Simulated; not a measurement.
# Ru2As4, PBE: a self-consistent calculation at fixed positions

Program: an electronic-structure code (development build), plane waves with its own PAW datasets. The cell matches entry 9009914 of the Crystallography Open Database, at 1.000 times its volume per atom.

## Input

Lengths are in Å, energies in eV and positions fractional. Keys for the starting density, mixing and convergence are left out.

```yaml
crystal:
  lattice:
    - [5.427502, 0.0, 0.0]
    - [0.0, 6.182947, 0.0]
    - [0.0, 0.0, 2.968282]
  atoms:
    - { symbol: Ru, position: [0.0, 0.0, 0.0] }
    - { symbol: Ru, position: [0.5, 0.5, 0.5] }
    - { symbol: As, position: [0.17, 0.3666, 0.0] }
    - { symbol: As, position: [0.83, 0.6334, 0.0] }
    - { symbol: As, position: [0.67, 0.1334, 0.5] }
    - { symbol: As, position: [0.33, 0.8666, 0.5] }
kpoints:
  mp_grid: { grid: [4, 3, 6], shift: [0.0, 0.5, 0.5] }
magnetization:
  spin_polarized: false
scf:
  occupations: { method: cold, width: 0.022 }
  lower_state_search: "off"
hamiltonian:
  pseudopotentials: { kind: paw }
  xc: pbe
basis:
  ecutwfc: 420
```

## Result

- Free energy: -31184.1731 eV per cell, -5197.3622 eV per atom (its zero depends on the PAW datasets)
- Energy extrapolated to zero smearing: -31184.1731 eV per cell
- Valence electrons: 92
- k-points at the start of the run: 18
- Spin: not polarised

Electrons near each atom are the smooth valence density's integral over a sphere (radii in Å: Ru 1.40, As 1.40). The spheres may overlap, only waves up to 11 Å⁻¹ are summed, and the values aren't ionic charges.

| Atom | Electrons |
|---|---|
| Ru 1 | 15.50 |
| Ru 2 | 15.50 |
| As 3 | 14.30 |
| As 4 | 14.30 |
| As 5 | 14.30 |
| As 6 | 14.30 |

Long-wave Fourier components of the smooth valence density, as its integral over the cell times exp(-iG·r), in electrons:

| h k l | d, Å | Re | Im |
|---|---|---|---|
| 1 1 0 | 4.079 | 8.87 | 0.00 |
| 1 -1 0 | 4.079 | 8.87 | 0.00 |
| 0 2 0 | 3.091 | 15.5 | 0.00 |
| 2 0 0 | 2.714 | -2.60 | 0.00 |
| 1 2 0 | 2.686 | 32.2 | 0.00 |
| 1 -2 0 | 2.686 | -32.2 | 0.00 |
| 0 1 1 | 2.676 | -7.50 | 0.00 |
| 0 1 -1 | 2.676 | -7.50 | 0.00 |
| 1 0 1 | 2.604 | 34.4 | 0.00 |
| 1 0 -1 | 2.604 | 34.4 | 0.00 |
| 2 1 0 | 2.485 | -21.9 | 0.00 |
| 2 -1 0 | 2.485 | 21.9 | 0.00 |
| 1 1 1 | 2.400 | -22.1 | 0.00 |
| 1 1 -1 | 2.400 | -22.1 | 0.00 |

This state isn't known to be the ground state.
